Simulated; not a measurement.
# P2Sr2Ag2, LDA with spin-orbit coupling: a self-consistent calculation at fixed positions

Program: an electronic-structure code (development build), plane waves with its own PAW datasets. The cell matches entry 7209350 of the Crystallography Open Database, at 1.033 times its volume per atom.

## Input

Lengths are in Å, energies in eV and positions fractional. Keys for the starting density, mixing and convergence are left out.

```yaml
crystal:
  lattice:
    - [4.456603, 0.0, 0.0]
    - [-2.228302, 3.859536, 0.0]
    - [0.0, 0.0, 8.318858]
  atoms:
    - { symbol: P, position: [0.3333, 0.6667, 0.25] }
    - { symbol: P, position: [0.6666, 0.3333, 0.75] }
    - { symbol: Sr, position: [0.0, 0.0, 0.0] }
    - { symbol: Sr, position: [0.0, 0.0, 0.5] }
    - { symbol: Ag, position: [0.3333, 0.6667, 0.75] }
    - { symbol: Ag, position: [0.6666, 0.3333, 0.25] }
kpoints:
  mp_grid: { grid: [5, 5, 2], shift: [0.0, 0.0, 0.0] }
magnetization:
  noncollinear: true
  spin_orbit: true
scf:
  occupations: { method: fermi_dirac }
hamiltonian:
  pseudopotentials: { kind: paw_fr }
  xc: lda
total_charge: 1
basis:
  ecutwfc: 420
```

## Result

- Free energy: -23276.5278 eV per cell, -3879.4213 eV per atom (its zero depends on the PAW datasets)
- Energy extrapolated to zero smearing: -23276.4682 eV per cell
- Valence electrons: 67
- k-points at the start of the run: 18
- Spin: spinor wavefunctions, with every site's spin moment under 0.01 μB

Electrons near each atom are the smooth valence density's integral over a sphere (radii in Å: P 1.39, Sr 1.40, Ag 1.40). The spheres may overlap, only waves up to 11 Å⁻¹ are summed, and the values aren't ionic charges.

| Atom | Electrons |
|---|---|
| P 1 | 4.31 |
| P 2 | 4.31 |
| Sr 3 | 7.96 |
| Sr 4 | 7.96 |
| Ag 5 | 18.08 |
| Ag 6 | 18.08 |

Long-wave Fourier components of the smooth valence density, as its integral over the cell times exp(-iG·r), in electrons:

| h k l | d, Å | Re | Im |
|---|---|---|---|
| 0 0 2 | 4.159 | -23.5 | 0.00 |
| 0 1 0 | 3.860 | -5.53 | 0.00 |
| 1 0 0 | 3.860 | -5.54 | -0.01 |
| 1 -1 0 | 3.860 | -5.54 | -0.01 |
| 0 1 1 | 3.501 | -20.0 | 0.00 |
| 0 1 -1 | 3.501 | 20.0 | 0.00 |
| 1 0 1 | 3.501 | 20.0 | 0.01 |
| 1 0 -1 | 3.501 | -20.0 | -0.01 |
| 1 -1 1 | 3.501 | -20.0 | -0.01 |
| 1 -1 -1 | 3.501 | 20.0 | 0.01 |
| 0 1 2 | 2.829 | 22.1 | 0.00 |
| 0 1 -2 | 2.829 | 22.1 | 0.00 |
| 1 0 2 | 2.829 | 22.1 | 0.00 |
| 1 0 -2 | 2.829 | 22.1 | 0.00 |

This state isn't known to be the ground state.
